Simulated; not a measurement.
# Sb4Te6, PBE with spin-orbit coupling: a self-consistent calculation at fixed positions

Program: an electronic-structure code (development build), plane waves with its own PAW datasets. The cell is strained, with displaced atoms. It was generated, and needn't be a real material.

## Input

Lengths are in Å, energies in eV and positions fractional. Keys for the starting density, mixing and convergence are left out.

```yaml
crystal:
  lattice:
    - [6.329239, 3.656576, -0.001496]
    - [-2.109542, 3.656222, -0.006458]
    - [2.115577, 1.204702, 9.91796]
  atoms:
    - { symbol: Sb, position: [0.39219, 0.994534, 0.816095] }
    - { symbol: Sb, position: [0.888357, 0.51635, 0.78902] }
    - { symbol: Sb, position: [0.088445, 0.518866, 0.21976] }
    - { symbol: Sb, position: [0.592659, 0.987597, 0.212298] }
    - { symbol: Te, position: [0.202187, 0.034049, 0.378222] }
    - { symbol: Te, position: [0.736032, 0.49948, 0.368223] }
    - { symbol: Te, position: [0.284966, 0.494031, 0.635046] }
    - { symbol: Te, position: [0.801565, 0.054123, 0.651871] }
    - { symbol: Te, position: [0.993796, 0.005443, 0.997071] }
    - { symbol: Te, position: [0.469764, 0.479307, 0.003755] }
kpoints:
  mp_grid: { grid: [3, 4, 2], shift: [0.5, 0.5, 0.5] }
magnetization:
  noncollinear: true
  spin_orbit: true
scf:
  occupations: { method: gaussian, width: 0.0248 }
hamiltonian:
  pseudopotentials: { kind: paw_fr }
  xc: pbe
basis:
  ecutwfc: 420
```

## Result

- Free energy: -67843.1938 eV per cell, -6784.3194 eV per atom (its zero depends on the PAW datasets)
- Energy extrapolated to zero smearing: -67843.1938 eV per cell
- Valence electrons: 156
- k-points at the start of the run: 12
- Spin: spinor wavefunctions, with every site's spin moment under 0.01 μB

Electrons near each atom are the smooth valence density's integral over a sphere (radii in Å: Sb 1.40, Te 1.40). The spheres may overlap, only waves up to 11 Å⁻¹ are summed, and the values aren't ionic charges.

| Atom | Electrons |
|---|---|
| Sb 1 | 12.96 |
| Sb 2 | 13.11 |
| Sb 3 | 13.07 |
| Sb 4 | 12.93 |
| Te 5 | 14.09 |
| Te 6 | 14.14 |
| Te 7 | 14.06 |
| Te 8 | 14.23 |
| Te 9 | 14.07 |
| Te 10 | 14.10 |

Long-wave Fourier components of the smooth valence density, as the integral over the cell of the density times exp(-iG·r), in electrons:

| h k l | d, Å | Re | Im |
|---|---|---|---|
| 0 0 1 | 9.918 | 5.53 | 1.04 |
| 1 0 0 | 7.099 | 4.67 | -1.44 |
| 1 0 1 | 6.559 | -4.68 | -1.35 |
| 1 0 -1 | 5.215 | -4.16 | -1.31 |
| 0 0 2 | 4.959 | -20.8 | 5.11 |
| 1 0 2 | 4.614 | -1.83 | -6.56 |
| 0 1 0 | 4.221 | -0.76 | -5.24 |
| 0 1 -1 | 3.888 | 0.87 | 2.28 |
| 0 1 1 | 3.880 | 5.52 | 4.12 |
| 1 0 -2 | 3.675 | -3.19 | -7.29 |
| 1 1 0 | 3.630 | -1.05 | 0.01 |
| 2 0 1 | 3.627 | -1.92 | 1.18 |
| 1 -1 0 | 3.626 | -1.81 | -0.32 |
| 1 -1 1 | 3.551 | -1.49 | 0.43 |

This state isn't known to be the ground state.
